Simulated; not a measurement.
# Sr4Sb4Zn2, PBE0: a self-consistent calculation at fixed positions

Program: an electronic-structure code (development build), plane waves with its own PAW datasets. The cell is a known structure type with other elements put in, then strained and with its atoms displaced. It was generated, and needn't be a real material.

## Input

Lengths are in Å, energies in eV and positions fractional. Keys for the starting density, mixing and convergence are left out.

```yaml
crystal:
  lattice:
    - [0.021973, 0.12308, 6.724508]
    - [6.794118, -3.554966, 3.320971]
    - [6.709888, 3.432626, -3.27635]
  atoms:
    - { symbol: Sr, position: [0.22894, 0.119463, 0.603179] }
    - { symbol: Sr, position: [0.73501, 0.918662, 0.354696] }
    - { symbol: Sr, position: [0.126884, 0.709106, 0.046006] }
    - { symbol: Sr, position: [0.818993, 0.311087, 0.900974] }
    - { symbol: Sb, position: [0.27842, 0.806711, 0.391098] }
    - { symbol: Sb, position: [0.721463, 0.136852, 0.588587] }
    - { symbol: Sb, position: [0.187073, 0.404116, 0.786036] }
    - { symbol: Sb, position: [0.849168, 0.593378, 0.195434] }
    - { symbol: Zn, position: [0.304618, 0.524453, 0.50276] }
    - { symbol: Zn, position: [0.696844, 0.542868, 0.464244] }
kpoints:
  mp_grid: { grid: [2, 2, 2], shift: [0, 0, 0] }
magnetization:
  spin_polarized: false
scf:
  occupations: { method: fermi_dirac }
hamiltonian:
  pseudopotentials: { kind: paw }
  xc: pbe0
basis:
  ecutwfc: 420
```

## Result

The hybrid ran on the mesh above. Its free energy and density were then corrected to a 4×3×3 mesh, by adding the change that a PBE run showed between the two meshes.

- Free energy: -46782.2180 eV per cell, -4678.2218 eV per atom (its zero depends on the PAW datasets)
- Valence electrons: 124
- k-points at the start of the run: 8
- Spin: not polarised

Electrons near each atom are the smooth valence density's integral over a sphere (radii in Å: Sr 1.40, Sb 1.40, Zn 1.40). The spheres may overlap, only waves up to 11 Å⁻¹ are summed, and the values aren't ionic charges.

| Atom | Electrons |
|---|---|
| Sr 1 | 8.02 |
| Sr 2 | 8.03 |
| Sr 3 | 8.10 |
| Sr 4 | 8.01 |
| Sb 5 | 13.58 |
| Sb 6 | 13.25 |
| Sb 7 | 13.23 |
| Sb 8 | 13.25 |
| Zn 9 | 11.74 |
| Zn 10 | 11.36 |

Long-wave Fourier components of the smooth valence density, as its integral over the cell times exp(-iG·r), in electrons:

| h k l | d, Å | Re | Im |
|---|---|---|---|
| 0 1 1 | 6.751 | 31.9 | -0.90 |
| 0 1 0 | 6.336 | -22.1 | 5.55 |
| 0 0 1 | 6.242 | -32.6 | -2.23 |
| 1 1 0 | 6.034 | 2.36 | 5.80 |
| 1 0 -1 | 6.000 | 7.68 | 1.65 |
| 1 0 0 | 4.974 | 8.89 | 0.10 |
| 1 1 -1 | 4.797 | -4.17 | -0.17 |
| 1 -1 -1 | 4.019 | 15.8 | -11.4 |
| 1 1 1 | 3.990 | -21.4 | 0.84 |
| 1 2 0 | 3.942 | 14.4 | 7.81 |
| 1 0 -2 | 3.879 | -18.0 | 3.69 |
| 0 2 1 | 3.834 | -23.1 | 11.6 |
| 0 1 2 | 3.772 | -10.9 | -0.62 |
| 1 2 1 | 3.752 | 0.40 | -8.84 |

This state isn't known to be the ground state.
